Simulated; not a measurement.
# Cu2Ca3Zn2P4, PBE: a self-consistent calculation at fixed positions

Program: an electronic-structure code (development build), plane waves with its own PAW datasets. The cell is a slab in vacuum. It was generated, and needn't be a real material.

## Input

Lengths are in Å, energies in eV and positions fractional. Keys for the starting density, mixing and convergence are left out.

```yaml
crystal:
  lattice:
    - [15.136691, 0.0, 0.0]
    - [0.542926, -3.954458, 0.0]
    - [0.0, 0.0, 20.94472134]
  atoms:
    - { symbol: Cu, position: [0.091047, 0.343308, 0.50950992] }
    - { symbol: Cu, position: [0.843004, 0.955955, 0.52614691] }
    - { symbol: Ca, position: [0.983759, 0.898276, 0.44684653] }
    - { symbol: Zn, position: [0.553685, 0.643575, 0.4238122] }
    - { symbol: Zn, position: [0.434335, 0.246225, 0.45923691] }
    - { symbol: P, position: [0.866165, 0.489388, 0.46728483] }
    - { symbol: P, position: [0.079114, 0.87565, 0.5761878] }
    - { symbol: Ca, position: [0.25799, 0.78316, 0.484603] }
    - { symbol: Ca, position: [0.685801, 0.555229, 0.54787566] }
    - { symbol: P, position: [0.346203, 0.197108, 0.55168391] }
    - { symbol: P, position: [0.584651, 0.173212, 0.48089439] }
kpoints:
  mp_grid: { grid: [2, 5, 1], shift: [0.5, 0.5, 0.0] }
magnetization:
  spin_polarized: false
scf:
  occupations: { method: fermi_dirac }
hamiltonian:
  pseudopotentials: { kind: paw }
  xc: pbe
basis:
  ecutwfc: 420
efield:
  axis: 3
  dipole_correction: true
  amplitude: -0.261
```

## Result

- Free energy: -28358.6738 eV per cell, -2578.0613 eV per atom (its zero depends on the PAW datasets)
- Energy extrapolated to zero smearing: -28358.4714 eV per cell
- Valence electrons: 112
- k-points at the start of the run: 5
- Spin: not polarised

Electrons near each atom are the smooth valence density's integral over a sphere (radii in Å: Cu 1.40, Ca 1.40, Zn 1.40, P 1.39). The spheres may overlap, only waves up to 11 Å⁻¹ are summed, and the values aren't ionic charges.

| Atom | Electrons |
|---|---|
| Cu 1 | 18.38 |
| Cu 2 | 18.45 |
| Ca 3 | 8.58 |
| Zn 4 | 11.21 |
| Zn 5 | 11.28 |
| P 6 | 4.50 |
| P 7 | 4.13 |
| Ca 8 | 8.45 |
| Ca 9 | 8.40 |
| P 10 | 4.22 |
| P 11 | 4.61 |

Long-wave Fourier components of the smooth valence density, as its integral over the cell times exp(-iG·r), in electrons:

| h k l | d, Å | Re | Im |
|---|---|---|---|
| 0 0 1 | 20.945 | -107 | -3.10 |
| 1 0 0 | 14.996 | 10.1 | 4.58 |
| 1 0 1 | 12.193 | -11.7 | 3.21 |
| 1 0 -1 | 12.193 | -9.80 | -11.4 |
| 0 0 2 | 10.472 | 92.2 | 5.36 |
| 1 0 2 | 8.586 | 15.1 | -10.3 |
| 1 0 -2 | 8.586 | 10.0 | 15.7 |
| 2 0 0 | 7.498 | 13.0 | -0.94 |
| 2 0 1 | 7.059 | -11.0 | -9.34 |
| 2 0 -1 | 7.059 | -11.8 | 10.1 |
| 0 0 3 | 6.982 | -71.9 | -6.11 |
| 1 0 3 | 6.329 | -20.1 | 15.7 |
| 1 0 -3 | 6.329 | -10.0 | -16.7 |
| 2 0 2 | 6.096 | 6.40 | 18.7 |

This state isn't known to be the ground state.
